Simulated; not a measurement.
# Na2Ge2Au2, PBE: a self-consistent calculation at fixed positions

Program: an electronic-structure code (development build), plane waves with its own PAW datasets. The cell is strained, with displaced atoms. It was generated, and needn't be a real material.

## Input

Lengths are in Å, energies in eV and positions fractional. Keys for the starting density, mixing and convergence are left out.

```yaml
crystal:
  lattice:
    - [-2.146865, 3.630461, 3.813]
    - [4.307959, -0.002283, 0.010549]
    - [2.143128, 3.43946, -3.631624]
  atoms:
    - { symbol: Na, position: [0.596737, 0.639608, 0.431673] }
    - { symbol: Na, position: [0.231645, 0.765997, 0.778812] }
    - { symbol: Ge, position: [0.645874, 0.286815, 0.011764] }
    - { symbol: Ge, position: [0.940056, 0.300817, 0.356486] }
    - { symbol: Au, position: [0.159386, 0.054653, 0.132727] }
    - { symbol: Au, position: [0.860907, 0.014765, 0.80173] }
kpoints:
  mp_grid: { grid: [4, 5, 4], shift: [0.5, 0.5, 0.5] }
magnetization:
  spin_polarized: false
scf:
  occupations: { method: fermi_dirac }
  lower_state_search: "off"
hamiltonian:
  pseudopotentials: { kind: paw }
  xc: pbe
basis:
  ecutwfc: 420
```

## Result

- Free energy: -37860.2692 eV per cell, -6310.0449 eV per atom (its zero depends on the PAW datasets)
- Energy extrapolated to zero smearing: -37860.2455 eV per cell
- Valence electrons: 84
- k-points at the start of the run: 40
- Spin: not polarised

Electrons near each atom are the smooth valence density's integral over a sphere (radii in Å: Na 1.40, Ge 1.40, Au 1.40). The spheres may overlap, only waves up to 11 Å⁻¹ are summed, and the values aren't ionic charges.

| Atom | Electrons |
|---|---|
| Na 1 | 8.41 |
| Na 2 | 8.42 |
| Ge 3 | 13.12 |
| Ge 4 | 13.33 |
| Au 5 | 18.24 |
| Au 6 | 18.37 |

Long-wave Fourier components of the smooth valence density, as its integral over the cell times exp(-iG·r), in electrons:

| h k l | d, Å | Re | Im |
|---|---|---|---|
| 1 0 0 | 5.261 | 17.3 | 9.56 |
| 0 0 1 | 4.999 | 14.5 | -2.59 |
| 0 1 0 | 3.737 | 16.9 | -14.0 |
| 1 0 -1 | 3.724 | 6.59 | -2.20 |
| 1 -1 -1 | 3.721 | 8.41 | -13.0 |
| 1 -1 0 | 3.680 | 4.73 | 3.16 |
| 0 1 1 | 3.676 | 1.13 | -2.54 |
| 1 0 1 | 3.531 | -5.31 | -4.54 |
| 1 1 0 | 2.657 | 25.2 | -14.2 |
| 2 -1 -1 | 2.647 | 36.1 | -11.5 |
| 2 0 0 | 2.630 | -5.91 | -9.14 |
| 1 1 1 | 2.599 | -11.2 | 20.4 |
| 2 -1 0 | 2.596 | -10.4 | 11.5 |
| 0 1 -1 | 2.589 | 25.9 | -16.2 |

This state isn't known to be the ground state.
